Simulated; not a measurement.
# La2Be2Ge6, r2SCAN: a self-consistent calculation at fixed positions

Program: an electronic-structure code (development build), plane waves with its own PAW datasets. The cell is a known structure type with other elements put in, at an estimated volume. It was generated, and needn't be a real material.

## Input

Lengths are in Å, energies in eV and positions fractional. Keys for the starting density, mixing and convergence are left out.

```yaml
crystal:
  lattice:
    - [3.048023, 5.279326, 0.0]
    - [-3.048023, 5.279326, 0.0]
    - [0.0, 0.0, 5.668956]
  atoms:
    - { symbol: La, position: [0.3333, 0.3334, 0.75] }
    - { symbol: La, position: [0.6666, 0.6667, 0.25] }
    - { symbol: Be, position: [0.0, 0.0, 0.0] }
    - { symbol: Be, position: [0.0, 0.0, 0.5] }
    - { symbol: Ge, position: [0.19335, 0.19335, 0.25] }
    - { symbol: Ge, position: [0.80665, 0.3867, 0.75] }
    - { symbol: Ge, position: [0.6133, 0.19335, 0.25] }
    - { symbol: Ge, position: [0.80665, 0.80665, 0.75] }
    - { symbol: Ge, position: [0.19335, 0.6133, 0.25] }
    - { symbol: Ge, position: [0.3867, 0.80665, 0.75] }
kpoints:
  mp_grid: { grid: [4, 4, 3], shift: [0.0, 0.0, 0.5] }
magnetization:
  spin_polarized: false
scf:
  occupations: { method: gaussian, width: 0.0154 }
  lower_state_search: "off"
hamiltonian:
  pseudopotentials: { kind: paw }
  xc: r2scan
basis:
  ecutwfc: 500
```

## Result

- Free energy: -38534.7200 eV per cell, -3853.4720 eV per atom (its zero depends on the PAW datasets)
- Energy extrapolated to zero smearing: -38534.7176 eV per cell
- Valence electrons: 110
- k-points at the start of the run: 14
- Spin: not polarised

Electrons near each atom are the smooth valence density's integral over a sphere (radii in Å: La 1.40, Be 1.31, Ge 1.40). The spheres may overlap, only waves up to 11 Å⁻¹ are summed, and the values aren't ionic charges.

| Atom | Electrons |
|---|---|
| La 1 | 8.31 |
| La 2 | 8.31 |
| Be 3 | 1.77 |
| Be 4 | 1.77 |
| Ge 5 | 13.12 |
| Ge 6 | 13.12 |
| Ge 7 | 13.12 |
| Ge 8 | 13.12 |
| Ge 9 | 13.12 |
| Ge 10 | 13.12 |

Long-wave Fourier components of the smooth valence density, as its integral over the cell times exp(-iG·r), in electrons:

| h k l | d, Å | Re | Im |
|---|---|---|---|
| 0 1 0 | 5.279 | -6.44 | 0.00 |
| 1 0 0 | 5.279 | -6.44 | 0.00 |
| 1 1 0 | 5.279 | -6.44 | 0.00 |
| 0 1 1 | 3.864 | -16.9 | 0.00 |
| 0 1 -1 | 3.864 | 16.9 | 0.00 |
| 1 0 1 | 3.864 | -16.9 | 0.00 |
| 1 0 -1 | 3.864 | 16.9 | 0.00 |
| 1 1 1 | 3.864 | 16.9 | 0.00 |
| 1 1 -1 | 3.864 | -16.9 | 0.00 |
| 1 -1 0 | 3.048 | -5.62 | 0.01 |
| 1 2 0 | 3.048 | -5.62 | 0.00 |
| 2 1 0 | 3.048 | -5.62 | 0.00 |
| 0 0 2 | 2.834 | -62.4 | 0.00 |
| 0 2 0 | 2.640 | -26.9 | 0.00 |

This state isn't known to be the ground state.
